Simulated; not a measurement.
# Cr4Ce3S8O4, PBE: a self-consistent calculation at fixed positions

Program: an electronic-structure code (development build), plane waves with its own PAW datasets. The cell is a crystal's, with a point defect. It was generated, and needn't be a real material.

## Input

Lengths are in Å, energies in eV and positions fractional. Keys for the starting density, mixing and convergence are left out.

```yaml
crystal:
  lattice:
    - [-0.052832, 0.099649, 7.248723]
    - [0.137767, -7.84916, -0.107051]
    - [5.728599, -0.067862, 1.771098]
  atoms:
    - { symbol: Cr, position: [0.254803, 0.518863, 0.000864] }
    - { symbol: Cr, position: [0.738838, 0.504366, 0.01837] }
    - { symbol: Cr, position: [0.985859, 0.993796, 0.009282] }
    - { symbol: Cr, position: [0.510584, 0.001898, 0.990035] }
    - { symbol: Ce, position: [0.107621, 0.797859, 0.480867] }
    - { symbol: Ce, position: [0.618467, 0.792507, 0.461911] }
    - { symbol: Ce, position: [0.367838, 0.211319, 0.535453] }
    - { symbol: S, position: [0.282448, 0.794883, 0.921403] }
    - { symbol: S, position: [0.771507, 0.804338, 0.929084] }
    - { symbol: S, position: [0.243824, 0.198208, 0.086749] }
    - { symbol: S, position: [0.717797, 0.207062, 0.05336] }
    - { symbol: O, position: [0.412426, 0.947301, 0.312122] }
    - { symbol: O, position: [0.930728, 0.935838, 0.342491] }
    - { symbol: O, position: [0.07918, 0.058286, 0.684224] }
    - { symbol: O, position: [0.589804, 0.064735, 0.68637] }
    - { symbol: S, position: [0.425867, 0.53396, 0.279059] }
    - { symbol: S, position: [0.933321, 0.523955, 0.287682] }
    - { symbol: S, position: [0.039947, 0.46409, 0.720061] }
    - { symbol: S, position: [0.551986, 0.466695, 0.740245] }
kpoints:
  mp_grid: { grid: [3, 3, 3], shift: [0.0, 0.0, 0.5] }
magnetization:
  spin_polarized: false
scf:
  occupations: { method: fermi_dirac }
  lower_state_search: "off"
hamiltonian:
  pseudopotentials: { kind: paw }
  xc: pbe
basis:
  ecutwfc: 420
```

## Result

- Free energy: -42741.0913 eV per cell, -2249.5311 eV per atom (its zero depends on the PAW datasets)
- Energy extrapolated to zero smearing: -42740.5099 eV per cell
- Valence electrons: 164
- k-points at the start of the run: 14
- Spin: not polarised

Electrons near each atom are the smooth valence density's integral over a sphere (radii in Å: Cr 1.40, Ce 1.40, S 1.32, O 0.95). The spheres may overlap, only waves up to 11 Å⁻¹ are summed, and the values aren't ionic charges.

| Atom | Electrons |
|---|---|
| Cr 1 | 13.53 |
| Cr 2 | 13.47 |
| Cr 3 | 13.63 |
| Cr 4 | 14.22 |
| Ce 5 | 9.50 |
| Ce 6 | 9.31 |
| Ce 7 | 9.28 |
| S 8 | 5.47 |
| S 9 | 5.48 |
| S 10 | 5.31 |
| S 11 | 5.35 |
| O 12 | 5.72 |
| O 13 | 5.72 |
| O 14 | 5.62 |
| O 15 | 5.64 |
| S 16 | 5.45 |
| S 17 | 5.28 |
| S 18 | 5.25 |
| S 19 | 5.37 |

Long-wave Fourier components of the smooth valence density, as its integral over the cell times exp(-iG·r), in electrons:

| h k l | d, Å | Re | Im |
|---|---|---|---|
| 0 1 0 | 7.844 | 15.1 | 11.1 |
| 1 0 0 | 6.938 | -7.75 | -4.80 |
| 0 0 1 | 5.739 | 27.3 | -1.78 |
| 1 -1 0 | 5.292 | 4.99 | -7.16 |
| 1 0 1 | 5.226 | 1.91 | 6.06 |
| 1 1 0 | 5.106 | -4.64 | 6.58 |
| 0 1 1 | 4.707 | 0.53 | -4.17 |
| 0 1 -1 | 4.560 | -14.8 | -6.92 |
| 1 1 1 | 4.356 | 5.12 | -2.01 |
| 1 -1 1 | 4.342 | -5.54 | 5.89 |
| 0 2 0 | 3.922 | 42.2 | 1.58 |
| 1 0 -1 | 3.902 | -0.62 | 7.47 |
| 1 -1 -1 | 3.555 | -3.72 | 7.42 |
| 2 0 0 | 3.469 | 8.34 | -4.11 |

This state isn't known to be the ground state.
